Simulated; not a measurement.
# Bi2As2Hf, a composed functional: a self-consistent calculation at fixed positions

Program: an electronic-structure code (development build), plane waves with its own PAW datasets. The cell is a crystal's, with a point defect. It was generated, and needn't be a real material.

## Input

Lengths are in Å, energies in eV and positions fractional. Keys for the starting density, mixing and convergence are left out.

```yaml
crystal:
  lattice:
    - [3.79034, -0.047351, 0.005325]
    - [-0.047351, 3.761849, -0.015562]
    - [0.011958, -0.034945, 8.500035]
  atoms:
    - { symbol: Bi, position: [0.011856, 0.014518, 0.973808] }
    - { symbol: Bi, position: [0.505367, 0.538581, 0.008164] }
    - { symbol: As, position: [0.515052, 0.970125, 0.584516] }
    - { symbol: As, position: [0.950061, 0.516458, 0.390708] }
    - { symbol: Hf, position: [0.997022, 0.498513, 0.762548] }
kpoints:
  mp_grid: { grid: [5, 5, 2], shift: [0.0, 0.0, 0.5] }
magnetization:
  spin_polarized: false
scf:
  occupations: { method: fermi_dirac, width: 0.0616 }
  lower_state_search: "off"
hamiltonian:
  pseudopotentials: { kind: paw }
  xc: { exchange: { pbe: 0.69, slater: 0.31 }, correlation: lyp }
basis:
  ecutwfc: 420
```

## Result

- Free energy: -49747.3908 eV per cell, -9949.4782 eV per atom (its zero depends on the PAW datasets)
- Energy extrapolated to zero smearing: -49747.3676 eV per cell
- Valence electrons: 86
- k-points at the start of the run: 25
- Spin: not polarised

Electrons near each atom are the smooth valence density's integral over a sphere (radii in Å: Bi 1.40, As 1.40, Hf 1.40). The spheres may overlap, only waves up to 11 Å⁻¹ are summed, and the values aren't ionic charges.

| Atom | Electrons |
|---|---|
| Bi 1 | 13.61 |
| Bi 2 | 13.43 |
| As 3 | 13.83 |
| As 4 | 13.59 |
| Hf 5 | 24.29 |

Long-wave Fourier components of the smooth valence density, as its integral over the cell times exp(-iG·r), in electrons:

| h k l | d, Å | Re | Im |
|---|---|---|---|
| 0 0 1 | 8.500 | 5.86 | 24.1 |
| 0 0 2 | 4.250 | 8.07 | 6.87 |
| 1 0 0 | 3.789 | 19.3 | 4.58 |
| 0 1 0 | 3.761 | -19.6 | 4.58 |
| 1 0 1 | 3.465 | 4.18 | 5.01 |
| 1 0 -1 | 3.458 | 1.44 | -12.6 |
| 0 1 -1 | 3.450 | -2.40 | 3.40 |
| 0 1 1 | 3.429 | -2.22 | -5.93 |
| 0 0 3 | 2.833 | 14.4 | -12.6 |
| 1 0 2 | 2.832 | -21.6 | 23.6 |
| 0 1 -2 | 2.828 | 17.9 | 19.5 |
| 1 0 -2 | 2.825 | -17.7 | -22.7 |
| 0 1 2 | 2.805 | 19.9 | -14.8 |
| 1 -1 0 | 2.704 | -19.6 | 0.26 |

This state isn't known to be the ground state.
